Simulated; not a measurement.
# Tl2Cl8Na2, RPBE: a self-consistent calculation at fixed positions

Program: an electronic-structure code (development build), plane waves with its own PAW datasets. The cell is a known structure type with other elements put in, then strained and with its atoms displaced. It was generated, and needn't be a real material.

## Input

Lengths are in Å, energies in eV and positions fractional. Keys for the starting density, mixing and convergence are left out.

```yaml
crystal:
  lattice:
    - [-0.16825, 6.682485, 0.072774]
    - [6.551689, -0.16825, 0.062943]
    - [3.12173, 3.176197, -7.144209]
  atoms:
    - { symbol: Tl, position: [0.39348, 0.104941, 0.747508] }
    - { symbol: Tl, position: [0.632308, 0.878028, 0.229489] }
    - { symbol: Cl, position: [0.73278, 0.341762, 0.573086] }
    - { symbol: Cl, position: [0.833142, 0.726398, 0.099863] }
    - { symbol: Cl, position: [0.217243, 0.042399, 0.600605] }
    - { symbol: Cl, position: [0.546776, 0.196332, 0.086201] }
    - { symbol: Cl, position: [0.303633, 0.620795, 0.407348] }
    - { symbol: Cl, position: [0.118337, 0.270217, 0.93138] }
    - { symbol: Cl, position: [0.795266, 0.980023, 0.410144] }
    - { symbol: Cl, position: [0.450981, 0.807781, 0.911812] }
    - { symbol: Na, position: [0.925702, 0.643475, 0.705409] }
    - { symbol: Na, position: [0.11831, 0.369712, 0.263574] }
kpoints:
  mp_grid: { grid: [3, 3, 3], shift: [0.5, 0.5, 0.0] }
magnetization:
  spin_polarized: false
scf:
  occupations: { method: fermi_dirac }
  lower_state_search: "off"
hamiltonian:
  pseudopotentials: { kind: paw }
  xc: rpbe
basis:
  ecutwfc: 420
```

## Result

- Free energy: -34568.8500 eV per cell, -2880.7375 eV per atom (its zero depends on the PAW datasets)
- Energy extrapolated to zero smearing: -34568.8500 eV per cell
- Valence electrons: 100
- k-points at the start of the run: 14
- Spin: not polarised

Electrons near each atom are the smooth valence density's integral over a sphere (radii in Å: Tl 1.40, Cl 1.28, Na 1.40). The spheres may overlap, only waves up to 11 Å⁻¹ are summed, and the values aren't ionic charges.

| Atom | Electrons |
|---|---|
| Tl 1 | 11.92 |
| Tl 2 | 12.07 |
| Cl 3 | 6.32 |
| Cl 4 | 6.70 |
| Cl 5 | 6.49 |
| Cl 6 | 6.36 |
| Cl 7 | 6.33 |
| Cl 8 | 6.24 |
| Cl 9 | 6.30 |
| Cl 10 | 6.48 |
| Na 11 | 8.12 |
| Na 12 | 8.14 |

Long-wave Fourier components of the smooth valence density, as its integral over the cell times exp(-iG·r), in electrons:

| h k l | d, Å | Re | Im |
|---|---|---|---|
| 0 0 1 | 7.210 | -1.47 | -1.54 |
| 1 0 0 | 6.111 | -6.32 | 0.68 |
| 1 0 1 | 6.005 | 6.21 | 0.66 |
| 0 1 0 | 6.005 | 12.3 | -0.59 |
| 0 1 1 | 5.915 | 9.58 | 3.60 |
| 1 -1 0 | 4.797 | -4.63 | 3.11 |
| 1 1 1 | 4.558 | -1.81 | -1.50 |
| 1 -1 -1 | 3.997 | -29.6 | 7.60 |
| 1 -1 1 | 3.991 | 34.9 | -2.71 |
| 1 0 -1 | 3.943 | -15.1 | -0.34 |
| 0 1 -1 | 3.912 | -3.48 | -1.96 |
| 1 1 0 | 3.905 | -30.3 | 1.65 |
| 1 0 2 | 3.859 | 12.3 | 0.90 |
| 0 1 2 | 3.837 | -4.96 | -4.08 |

This state isn't known to be the ground state.
